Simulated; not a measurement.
# F2Al2Sr3, r2SCAN: a self-consistent calculation at fixed positions

Program: an electronic-structure code (development build), plane waves with its own PAW datasets. The cell is a known structure type with other elements put in, at an estimated volume. It was generated, and needn't be a real material.

## Input

Lengths are in Å, energies in eV and positions fractional. Keys for the starting density, mixing and convergence are left out.

```yaml
crystal:
  lattice:
    - [0.0, 0.0, 4.623644]
    - [4.175682, 0.0, 0.0]
    - [2.087841, 9.256172, -2.311822]
  atoms:
    - { symbol: F, position: [0.3584, 0.6416, 0.7168] }
    - { symbol: F, position: [0.6416, 0.3584, 0.2832] }
    - { symbol: Al, position: [0.4351, 0.0649, 0.8702] }
    - { symbol: Al, position: [0.5649, 0.9351, 0.1298] }
    - { symbol: Sr, position: [0.0, 0.5, 0.0] }
    - { symbol: Sr, position: [0.1832, 0.8168, 0.3664] }
    - { symbol: Sr, position: [0.8168, 0.1832, 0.6336] }
kpoints:
  mp_grid: { grid: [4, 5, 2], shift: [0.5, 0.0, 0.5] }
magnetization:
  spin_polarized: false
scf:
  occupations: { method: fermi_dirac, width: 0.0151 }
  lower_state_search: "off"
hamiltonian:
  pseudopotentials: { kind: paw }
  xc: r2scan
basis:
  ecutwfc: 500
```

## Result

- Free energy: -13366.0212 eV per cell, -1909.4316 eV per atom (its zero depends on the PAW datasets)
- Energy extrapolated to zero smearing: -13366.0166 eV per cell
- Valence electrons: 50
- k-points at the start of the run: 20
- Spin: not polarised

Electrons near each atom are the smooth valence density's integral over a sphere (radii in Å: F 0.96, Al 1.40, Sr 1.40). The spheres may overlap, only waves up to 11 Å⁻¹ are summed, and the values aren't ionic charges.

| Atom | Electrons |
|---|---|
| F 1 | 6.65 |
| F 2 | 6.65 |
| Al 3 | 2.00 |
| Al 4 | 2.00 |
| Sr 5 | 8.06 |
| Sr 6 | 8.01 |
| Sr 7 | 8.01 |

Long-wave Fourier components of the smooth valence density, as its integral over the cell times exp(-iG·r), in electrons:

| h k l | d, Å | Re | Im |
|---|---|---|---|
| 0 0 1 | 9.256 | -2.18 | 0.00 |
| 0 0 2 | 4.628 | -6.32 | 0.00 |
| 1 0 0 | 4.486 | 1.39 | 0.00 |
| 1 0 -1 | 4.486 | 1.39 | 0.00 |
| 0 1 0 | 4.073 | -6.38 | 0.00 |
| 0 1 1 | 4.073 | -6.39 | 0.00 |
| 1 0 1 | 3.700 | 5.07 | 0.00 |
| 1 0 -2 | 3.700 | 5.06 | 0.00 |
| 0 1 2 | 3.458 | -4.42 | 0.00 |
| 0 1 -1 | 3.458 | -4.42 | 0.00 |
| 1 1 0 | 3.099 | 15.1 | 0.00 |
| 1 -1 -1 | 3.099 | 15.1 | 0.00 |
| 0 0 3 | 3.085 | 18.4 | 0.00 |
| 1 1 1 | 2.939 | -13.3 | 0.00 |

This state isn't known to be the ground state.
